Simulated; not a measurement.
# Co2Cu4O6, PBE +U: a self-consistent calculation at fixed positions

Program: an electronic-structure code (development build), plane waves with its own PAW datasets. The cell is strained, with displaced atoms. It was generated, and needn't be a real material.

## Input

Lengths are in Å, energies in eV and positions fractional. Keys for the starting density, mixing and convergence are left out.

```yaml
crystal:
  lattice:
    - [9.657623, 0.06572, -0.022875]
    - [0.027802, 4.054189, 0.026082]
    - [-0.007775, 0.020957, 3.24777]
  atoms:
    - { symbol: Co, position: [0.243537, 0.248031, 0.335504] }
    - { symbol: Co, position: [0.750636, 0.744566, 0.647545] }
    - { symbol: Cu, position: [0.084631, 0.760458, 0.795872] }
    - { symbol: Cu, position: [0.422032, 0.742164, 0.796597] }
    - { symbol: Cu, position: [0.583876, 0.24419, 0.20116] }
    - { symbol: Cu, position: [0.913688, 0.265939, 0.192038] }
    - { symbol: O, position: [0.244473, 0.761131, 0.442447] }
    - { symbol: O, position: [0.747466, 0.264023, 0.555391] }
    - { symbol: O, position: [0.092732, 0.260442, 0.889879] }
    - { symbol: O, position: [0.410043, 0.262988, 0.868099] }
    - { symbol: O, position: [0.578244, 0.747597, 0.142221] }
    - { symbol: O, position: [0.908705, 0.745079, 0.145348] }
kpoints:
  mp_grid: { grid: [2, 5, 6], shift: [0.5, 0.0, 0.5] }
magnetization:
  spin_polarized: true
scf:
  occupations: { method: fermi_dirac }
hamiltonian:
  pseudopotentials: { kind: paw }
  xc: pbe
  hubbard:
    projectors: all-electron-ortho-atomic
    sites: [{ species: Co, l: d, u: 4.57, j: 0.54 }]
basis:
  ecutwfc: 420
```

## Result

- Free energy: -40147.1132 eV per cell, -3345.5928 eV per atom (its zero depends on the PAW datasets)
- Energy extrapolated to zero smearing: -40147.0282 eV per cell
- Valence electrons: 146
- k-points at the start of the run: 30
- Spin: collinear
- Total spin moment of the cell: about 5.7 μB

Electrons near each atom are the smooth valence density's integral over a sphere (radii in Å: Co 1.39, Cu 1.40, O 0.95). The spheres may overlap, only waves up to 11 Å⁻¹ are summed, and the values aren't ionic charges. The spin moments are the program's own, from other spheres that don't overlap.

| Atom | Electrons | Spin moment, μB |
|---|---|---|
| Co 1 | 16.34 | 2.53 |
| Co 2 | 16.24 | 2.52 |
| Cu 3 | 18.78 | -0.07 |
| Cu 4 | 18.90 | -0.05 |
| Cu 5 | 18.85 | 0.01 |
| Cu 6 | 18.82 | 0.00 |
| O 7 | 5.66 | 0.03 |
| O 8 | 5.67 | 0.05 |
| O 9 | 5.64 | 0.03 |
| O 10 | 5.62 | 0.03 |
| O 11 | 5.64 | 0.04 |
| O 12 | 5.63 | 0.04 |

Long-wave Fourier components of the smooth valence density, as the integral over the cell of the density times exp(-iG·r), in electrons:

| h k l | d, Å | Re | Im |
|---|---|---|---|
| 1 0 0 | 9.657 | 0.02 | 0.35 |
| 2 0 0 | 4.828 | 3.20 | -1.75 |
| 0 1 0 | 4.054 | -2.15 | 0.04 |
| 1 1 0 | 3.756 | 3.37 | -2.39 |
| 1 -1 0 | 3.720 | -3.85 | -1.27 |
| 0 0 1 | 3.248 | 7.82 | -1.33 |
| 3 0 0 | 3.219 | -5.92 | -0.01 |
| 2 1 0 | 3.126 | -0.97 | -1.52 |
| 2 -1 0 | 3.084 | 0.23 | -5.20 |
| 1 0 -1 | 3.083 | -10.4 | -0.34 |
| 1 0 1 | 3.074 | 11.0 | -1.74 |
| 2 0 -1 | 2.701 | 34.4 | -0.01 |
| 2 0 1 | 2.689 | 33.5 | 2.36 |
| 0 1 1 | 2.551 | -55.9 | -2.82 |

This state isn't known to be the ground state.
